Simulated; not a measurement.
# ZnNiCu2Si4Tm2, r2SCAN: a self-consistent calculation at fixed positions

Program: an electronic-structure code (development build), plane waves with its own PAW datasets. The cell is a stack of two films. It was generated, and needn't be a real material.

## Input

Lengths are in Å, energies in eV and positions fractional. Keys for the starting density, mixing and convergence are left out.

```yaml
crystal:
  lattice:
    - [3.779237, 0.007941, -0.07561]
    - [-0.008263, -3.860097, 0.17289]
    - [-0.227939, -0.500913, 11.444267]
  atoms:
    - { symbol: Zn, position: [0.490962, 0.892337, 0.077487] }
    - { symbol: Ni, position: [0.009697, 0.39785, 0.074926] }
    - { symbol: Cu, position: [0.5042, 0.427675, 0.226804] }
    - { symbol: Cu, position: [0.000216, 0.921252, 0.230482] }
    - { symbol: Si, position: [0.009613, 0.436223, 0.515724] }
    - { symbol: Si, position: [0.509753, 0.43427, 0.833234] }
    - { symbol: Si, position: [0.51415, 0.409506, 0.411049] }
    - { symbol: Si, position: [0.016251, 0.419291, 0.729854] }
    - { symbol: Tm, position: [0.507639, 0.933166, 0.619782] }
    - { symbol: Tm, position: [0.009239, 0.923978, 0.930049] }
kpoints:
  mp_grid: { grid: [5, 5, 2], shift: [0.5, 0.0, 0.0] }
magnetization:
  spin_polarized: false
scf:
  occupations: { method: fermi_dirac, width: 0.0194 }
  lower_state_search: standard
hamiltonian:
  pseudopotentials: { kind: paw }
  xc: r2scan
basis:
  ecutwfc: 500
```

## Result

- Free energy: -50832.5882 eV per cell, -5083.2588 eV per atom (its zero depends on the PAW datasets)
- Energy extrapolated to zero smearing: -50832.5729 eV per cell
- Valence electrons: 130
- k-points at the start of the run: 26
- Spin: not polarised

Electrons near each atom are the smooth valence density's integral over a sphere (radii in Å: Zn 1.40, Ni 1.38, Cu 1.40, Si 1.40, Tm 1.40). The spheres may overlap, only waves up to 11 Å⁻¹ are summed, and the values aren't ionic charges.

| Atom | Electrons |
|---|---|
| Zn 1 | 11.62 |
| Ni 2 | 17.72 |
| Cu 3 | 18.82 |
| Cu 4 | 18.38 |
| Si 5 | 3.69 |
| Si 6 | 3.64 |
| Si 7 | 3.72 |
| Si 8 | 3.78 |
| Tm 9 | 21.02 |
| Tm 10 | 21.27 |

Long-wave Fourier components of the smooth valence density, as its integral over the cell times exp(-iG·r), in electrons:

| h k l | d, Å | Re | Im |
|---|---|---|---|
| 0 0 1 | 11.404 | 29.5 | -20.4 |
| 0 0 2 | 5.702 | -3.87 | -32.3 |
| 0 1 0 | 3.849 | 20.7 | 9.60 |
| 0 0 3 | 3.801 | 3.89 | 33.1 |
| 1 0 0 | 3.777 | 5.57 | -1.27 |
| 0 1 1 | 3.748 | -7.92 | 18.2 |
| 1 0 -1 | 3.629 | 31.9 | 2.91 |
| 0 1 -1 | 3.553 | 7.90 | -17.1 |
| 1 0 1 | 3.544 | 31.2 | -8.31 |
| 0 1 2 | 3.329 | 7.22 | 1.66 |
| 1 0 -2 | 3.208 | 12.4 | -24.1 |
| 1 0 2 | 3.093 | 12.7 | 20.5 |
| 0 1 -2 | 3.067 | 8.26 | 3.60 |
| 0 0 4 | 2.851 | 0.04 | 7.27 |

This state isn't known to be the ground state.
